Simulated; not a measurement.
# Cd8P12Br4, a composed functional: a self-consistent calculation at fixed positions

Program: an electronic-structure code (development build), plane waves with its own PAW datasets. The cell is disordered. It was generated, and needn't be a real material.

## Input

Lengths are in Å, energies in eV and positions fractional. Keys for the starting density, mixing and convergence are left out.

```yaml
crystal:
  lattice:
    - [8.249414, -0.963154, 0.738813]
    - [0.752868, 7.793837, -2.413611]
    - [-0.775669, 1.436558, 8.511714]
  atoms:
    - { symbol: Cd, position: [0.898558, 0.454719, 0.304941] }
    - { symbol: Cd, position: [0.646149, 0.643351, 0.698056] }
    - { symbol: Cd, position: [0.269244, 0.909656, 0.57585] }
    - { symbol: Cd, position: [0.027378, 0.611727, 0.650814] }
    - { symbol: Cd, position: [0.191293, 0.225706, 0.376886] }
    - { symbol: Cd, position: [0.161759, 0.937739, 0.078761] }
    - { symbol: Cd, position: [0.496572, 0.995911, 0.295795] }
    - { symbol: Cd, position: [0.661409, 0.315124, 0.866763] }
    - { symbol: P, position: [0.021974, 0.313506, 0.812627] }
    - { symbol: P, position: [0.373662, 0.394021, 0.657452] }
    - { symbol: P, position: [0.445645, 0.304847, 0.159109] }
    - { symbol: P, position: [0.541999, 0.614943, 0.055424] }
    - { symbol: P, position: [0.002539, 0.809951, 0.345404] }
    - { symbol: P, position: [0.842669, 0.756448, 0.066422] }
    - { symbol: P, position: [0.883719, 0.155983, 0.068004] }
    - { symbol: P, position: [0.566934, 0.568467, 0.358694] }
    - { symbol: P, position: [0.545389, 0.938863, 0.952677] }
    - { symbol: P, position: [0.879543, 0.919313, 0.81656] }
    - { symbol: P, position: [0.32727, 0.691538, 0.841301] }
    - { symbol: P, position: [0.61319, 0.995328, 0.65812] }
    - { symbol: Br, position: [0.656576, 0.293956, 0.507903] }
    - { symbol: Br, position: [0.31364, 0.168629, 0.866938] }
    - { symbol: Br, position: [0.917819, 0.082442, 0.55537] }
    - { symbol: Br, position: [0.263317, 0.626406, 0.232661] }
kpoints:
  mp_grid: { grid: [2, 3, 2], shift: [0.0, 0.0, 0.5] }
magnetization:
  spin_polarized: false
scf:
  occupations: { method: gaussian, width: 0.0115 }
  lower_state_search: "off"
hamiltonian:
  pseudopotentials: { kind: paw }
  xc: { exchange: r2scan, correlation: pbesol }
basis:
  ecutwfc: 500
```

## Result

- Free energy: -86533.8642 eV per cell, -3605.5777 eV per atom (its zero depends on the PAW datasets)
- Energy extrapolated to zero smearing: -86533.8642 eV per cell
- Valence electrons: 248
- k-points at the start of the run: 6
- Spin: not polarised

Electrons near each atom are the smooth valence density's integral over a sphere (radii in Å: Cd 1.40, P 1.39, Br 1.40). The spheres may overlap, only waves up to 11 Å⁻¹ are summed, and the values aren't ionic charges.

| Atom | Electrons |
|---|---|
| Cd 1 | 18.53 |
| Cd 2 | 18.55 |
| Cd 3 | 18.54 |
| Cd 4 | 18.53 |
| Cd 5 | 18.53 |
| Cd 6 | 18.51 |
| Cd 7 | 18.52 |
| Cd 8 | 18.51 |
| P 9 | 3.94 |
| P 10 | 4.01 |
| P 11 | 4.03 |
| P 12 | 4.07 |
| P 13 | 4.05 |
| P 14 | 4.03 |
| P 15 | 4.00 |
| P 16 | 4.04 |
| P 17 | 4.02 |
| P 18 | 4.08 |
| P 19 | 4.11 |
| P 20 | 4.13 |
| Br 21 | 6.11 |
| Br 22 | 6.07 |
| Br 23 | 6.06 |
| Br 24 | 6.06 |

Long-wave Fourier components of the smooth valence density, as its integral over the cell times exp(-iG·r), in electrons:

| h k l | d, Å | Re | Im |
|---|---|---|---|
| 0 0 1 | 8.579 | -22.5 | 3.25 |
| 1 0 0 | 8.327 | -0.43 | -9.97 |
| 0 1 0 | 8.104 | 6.63 | 0.09 |
| 0 1 -1 | 6.355 | 25.4 | 14.8 |
| 1 0 -1 | 6.058 | 12.7 | 20.0 |
| 1 -1 0 | 5.953 | -22.3 | -47.0 |
| 1 0 1 | 5.895 | -32.2 | 3.24 |
| 1 1 0 | 5.672 | -7.06 | -37.9 |
| 0 1 1 | 5.516 | -9.19 | -21.6 |
| 1 -1 1 | 5.096 | 15.4 | 5.78 |
| 1 1 -1 | 5.009 | 42.3 | -12.4 |
| 1 -1 -1 | 4.709 | 3.64 | -13.0 |
| 1 1 1 | 4.495 | 18.5 | 32.4 |
| 0 0 2 | 4.289 | -25.9 | -0.48 |

This state isn't known to be the ground state.
